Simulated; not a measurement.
# S4Bi4Cl4I, r2SCAN: a self-consistent calculation at fixed positions

Program: an electronic-structure code (development build), plane waves with its own PAW datasets. The cell is a crystal's, with a point defect. It was generated, and needn't be a real material.

## Input

Lengths are in Å, energies in eV and positions fractional. Keys for the starting density, mixing and convergence are left out.

```yaml
crystal:
  lattice:
    - [8.010102, -0.028311, -0.0082]
    - [-0.014594, 4.121035, 0.015877]
    - [-0.010572, 0.039707, 10.247798]
  atoms:
    - { symbol: S, position: [0.824114, 0.247349, 0.946641] }
    - { symbol: S, position: [0.691671, 0.759419, 0.450262] }
    - { symbol: S, position: [0.312625, 0.298573, 0.560972] }
    - { symbol: S, position: [0.206402, 0.729784, 0.034731] }
    - { symbol: Bi, position: [0.162454, 0.294062, 0.875228] }
    - { symbol: Bi, position: [0.365025, 0.791173, 0.368784] }
    - { symbol: Bi, position: [0.656355, 0.243245, 0.607359] }
    - { symbol: Bi, position: [0.853169, 0.770754, 0.137523] }
    - { symbol: Cl, position: [0.497697, 0.203451, 0.187349] }
    - { symbol: Cl, position: [0.98436, 0.725638, 0.697164] }
    - { symbol: Cl, position: [0.010134, 0.206436, 0.301956] }
    - { symbol: Cl, position: [0.488145, 0.771765, 0.80706] }
    - { symbol: I, position: [0.43917, 0.477886, 0.012497] }
kpoints:
  mp_grid: { grid: [3, 5, 2], shift: [0.0, 0.5, 0.5] }
magnetization:
  spin_polarized: false
scf:
  occupations: { method: gaussian, width: 0.0796 }
  lower_state_search: "off"
hamiltonian:
  pseudopotentials: { kind: paw }
  xc: r2scan
basis:
  ecutwfc: 500
```

## Result

- Free energy: -65129.4247 eV per cell, -5009.9557 eV per atom (its zero depends on the PAW datasets)
- Energy extrapolated to zero smearing: -65129.4212 eV per cell
- Valence electrons: 129
- k-points at the start of the run: 15
- Spin: not polarised

Electrons near each atom are the smooth valence density's integral over a sphere (radii in Å: S 1.32, Bi 1.40, Cl 1.28, I 1.40). The spheres may overlap, only waves up to 11 Å⁻¹ are summed, and the values aren't ionic charges.

| Atom | Electrons |
|---|---|
| S 1 | 5.18 |
| S 2 | 5.28 |
| S 3 | 5.11 |
| S 4 | 5.69 |
| Bi 5 | 12.76 |
| Bi 6 | 12.59 |
| Bi 7 | 12.60 |
| Bi 8 | 12.63 |
| Cl 9 | 6.48 |
| Cl 10 | 6.16 |
| Cl 11 | 6.18 |
| Cl 12 | 6.28 |
| I 13 | 15.65 |

Long-wave Fourier components of the smooth valence density, as its integral over the cell times exp(-iG·r), in electrons:

| h k l | d, Å | Re | Im |
|---|---|---|---|
| 0 0 1 | 10.248 | 15.4 | -2.39 |
| 1 0 0 | 8.010 | -15.4 | -5.99 |
| 1 0 -1 | 6.317 | 4.23 | -10.8 |
| 1 0 1 | 6.305 | 7.04 | -7.23 |
| 0 0 2 | 5.124 | 11.2 | -1.66 |
| 1 0 -2 | 4.320 | -38.7 | -4.48 |
| 1 0 2 | 4.312 | 10.8 | -2.80 |
| 0 1 0 | 4.121 | -9.45 | -1.18 |
| 2 0 0 | 4.005 | 4.49 | 12.3 |
| 0 1 1 | 3.834 | 0.39 | -7.43 |
| 0 1 -1 | 3.813 | -28.1 | 5.12 |
| 2 0 -1 | 3.733 | -13.5 | 12.8 |
| 2 0 1 | 3.728 | 28.5 | 6.19 |
| 1 -1 0 | 3.675 | 8.73 | 6.51 |

This state isn't known to be the ground state.
